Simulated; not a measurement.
# AuLa3O6, PBE: a self-consistent calculation at fixed positions

Program: an electronic-structure code (development build), plane waves with its own PAW datasets. The cell is a known structure type with other elements put in, at an estimated volume. It was generated, and needn't be a real material.

## Input

Lengths are in Å, energies in eV and positions fractional. Keys for the starting density, mixing and convergence are left out.

```yaml
crystal:
  lattice:
    - [3.67102, 0.0, 0.0]
    - [-0.088324, 5.566923, 0.0]
    - [-1.571123, -0.127432, 6.828005]
  atoms:
    - { symbol: Au, position: [0.0, 0.0, 0.0] }
    - { symbol: La, position: [0.388, 0.478, 0.2379] }
    - { symbol: La, position: [0.612, 0.522, 0.7621] }
    - { symbol: O, position: [0.162, 0.303, 0.885] }
    - { symbol: O, position: [0.838, 0.697, 0.115] }
    - { symbol: O, position: [0.484, 0.741, 0.478] }
    - { symbol: O, position: [0.516, 0.259, 0.522] }
    - { symbol: O, position: [0.13, 0.797, 0.793] }
    - { symbol: O, position: [0.87, 0.203, 0.207] }
    - { symbol: La, position: [0.0, 0.0, 0.5] }
kpoints:
  mp_grid: { grid: [5, 3, 3], shift: [0.5, 0.0, 0.0] }
magnetization:
  spin_polarized: false
scf:
  occupations: { method: cold, width: 0.1088 }
  lower_state_search: "off"
hamiltonian:
  pseudopotentials: { kind: paw }
  xc: pbe
basis:
  ecutwfc: 420
```

## Result

- Free energy: -35314.4175 eV per cell, -3531.4418 eV per atom (its zero depends on the PAW datasets)
- Energy extrapolated to zero smearing: -35314.4175 eV per cell
- Valence electrons: 88
- k-points at the start of the run: 23
- Spin: not polarised

Electrons near each atom are the smooth valence density's integral over a sphere (radii in Å: Au 1.40, La 1.40, O 0.95). The spheres may overlap, only waves up to 11 Å⁻¹ are summed, and the values aren't ionic charges.

| Atom | Electrons |
|---|---|
| Au 1 | 18.30 |
| La 2 | 8.54 |
| La 3 | 8.54 |
| O 4 | 5.71 |
| O 5 | 5.71 |
| O 6 | 5.80 |
| O 7 | 5.80 |
| O 8 | 5.76 |
| O 9 | 5.76 |
| La 10 | 8.49 |

Long-wave Fourier components of the smooth valence density, as its integral over the cell times exp(-iG·r), in electrons:

| h k l | d, Å | Re | Im |
|---|---|---|---|
| 0 0 1 | 6.828 | 9.86 | 0.00 |
| 0 1 0 | 5.566 | 7.40 | 0.00 |
| 0 1 -1 | 4.354 | 9.42 | 0.00 |
| 0 1 1 | 4.275 | 2.46 | 0.00 |
| 1 0 0 | 3.577 | 12.2 | 0.00 |
| 1 0 -1 | 3.509 | 17.1 | 0.00 |
| 0 0 2 | 3.414 | 10.2 | 0.00 |
| 1 -1 0 | 3.036 | 23.7 | 0.00 |
| 1 1 0 | 2.983 | 21.7 | 0.00 |
| 1 -1 -1 | 2.981 | 2.72 | 0.00 |
| 1 1 -1 | 2.955 | -0.34 | 0.00 |
| 0 1 -2 | 2.935 | 18.7 | 0.00 |
| 1 0 1 | 2.911 | 26.8 | 0.00 |
| 0 1 2 | 2.886 | 20.9 | 0.00 |

This state isn't known to be the ground state.
